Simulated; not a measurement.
# SrBa2HgO6, a composed functional: a self-consistent calculation at fixed positions

Program: an electronic-structure code (development build), plane waves with its own PAW datasets. The cell is a known structure type with other elements put in, at an estimated volume. It was generated, and needn't be a real material.

## Input

Lengths are in Å, energies in eV and positions fractional. Keys for the starting density, mixing and convergence are left out.

```yaml
crystal:
  lattice:
    - [0.0, 4.349298, 4.349298]
    - [4.349298, 0.0, 4.349298]
    - [4.349298, 4.349298, 0.0]
  atoms:
    - { symbol: Sr, position: [0.5, 0.5, 0.5] }
    - { symbol: Ba, position: [0.25, 0.25, 0.25] }
    - { symbol: Ba, position: [0.75, 0.75, 0.75] }
    - { symbol: Hg, position: [0.0, 0.0, 0.0] }
    - { symbol: O, position: [0.776, 0.224, 0.224] }
    - { symbol: O, position: [0.224, 0.776, 0.224] }
    - { symbol: O, position: [0.224, 0.776, 0.776] }
    - { symbol: O, position: [0.776, 0.224, 0.776] }
    - { symbol: O, position: [0.224, 0.224, 0.776] }
    - { symbol: O, position: [0.776, 0.776, 0.224] }
kpoints:
  mp_grid: { grid: [4, 4, 4], shift: [0.0, 0.0, 0.0] }
magnetization:
  spin_polarized: false
scf:
  occupations: { method: fermi_dirac }
  lower_state_search: "off"
hamiltonian:
  pseudopotentials: { kind: paw }
  xc: { exchange: r2scan, correlation: pbe }
basis:
  ecutwfc: 500
```

## Result

- Free energy: -32721.9078 eV per cell, -3272.1908 eV per atom (its zero depends on the PAW datasets)
- Energy extrapolated to zero smearing: -32721.9077 eV per cell
- Valence electrons: 86
- k-points at the start of the run: 8
- Spin: not polarised

Electrons near each atom are the smooth valence density's integral over a sphere (radii in Å: Sr 1.40, Ba 1.40, Hg 1.40, O 0.95). The spheres may overlap, only waves up to 11 Å⁻¹ are summed, and the values aren't ionic charges.

| Atom | Electrons |
|---|---|
| Sr 1 | 8.19 |
| Ba 2 | 7.30 |
| Ba 3 | 7.30 |
| Hg 4 | 19.69 |
| O 5 | 5.68 |
| O 6 | 5.68 |
| O 7 | 5.68 |
| O 8 | 5.68 |
| O 9 | 5.68 |
| O 10 | 5.68 |

Long-wave Fourier components of the smooth valence density, as its integral over the cell times exp(-iG·r), in electrons:

| h k l | d, Å | Re | Im |
|---|---|---|---|
| 0 0 1 | 5.022 | 14.5 | 0.00 |
| 0 1 0 | 5.022 | 14.5 | 0.00 |
| 1 0 0 | 5.022 | 14.5 | 0.00 |
| 1 1 1 | 5.022 | 14.5 | 0.00 |
| 0 1 1 | 4.349 | 21.9 | 0.00 |
| 1 0 1 | 4.349 | 21.9 | 0.00 |
| 1 1 0 | 4.349 | 21.9 | 0.00 |
| 1 2 1 | 3.075 | 16.0 | 0.00 |
| 2 1 1 | 3.075 | 16.0 | 0.00 |
| 0 1 -1 | 3.075 | 16.0 | 0.00 |
| 1 0 -1 | 3.075 | 16.0 | 0.00 |
| 1 1 2 | 3.075 | 16.0 | 0.00 |
| 1 -1 0 | 3.075 | 16.0 | 0.00 |
| 0 1 2 | 2.623 | 5.65 | 0.00 |

This state isn't known to be the ground state.
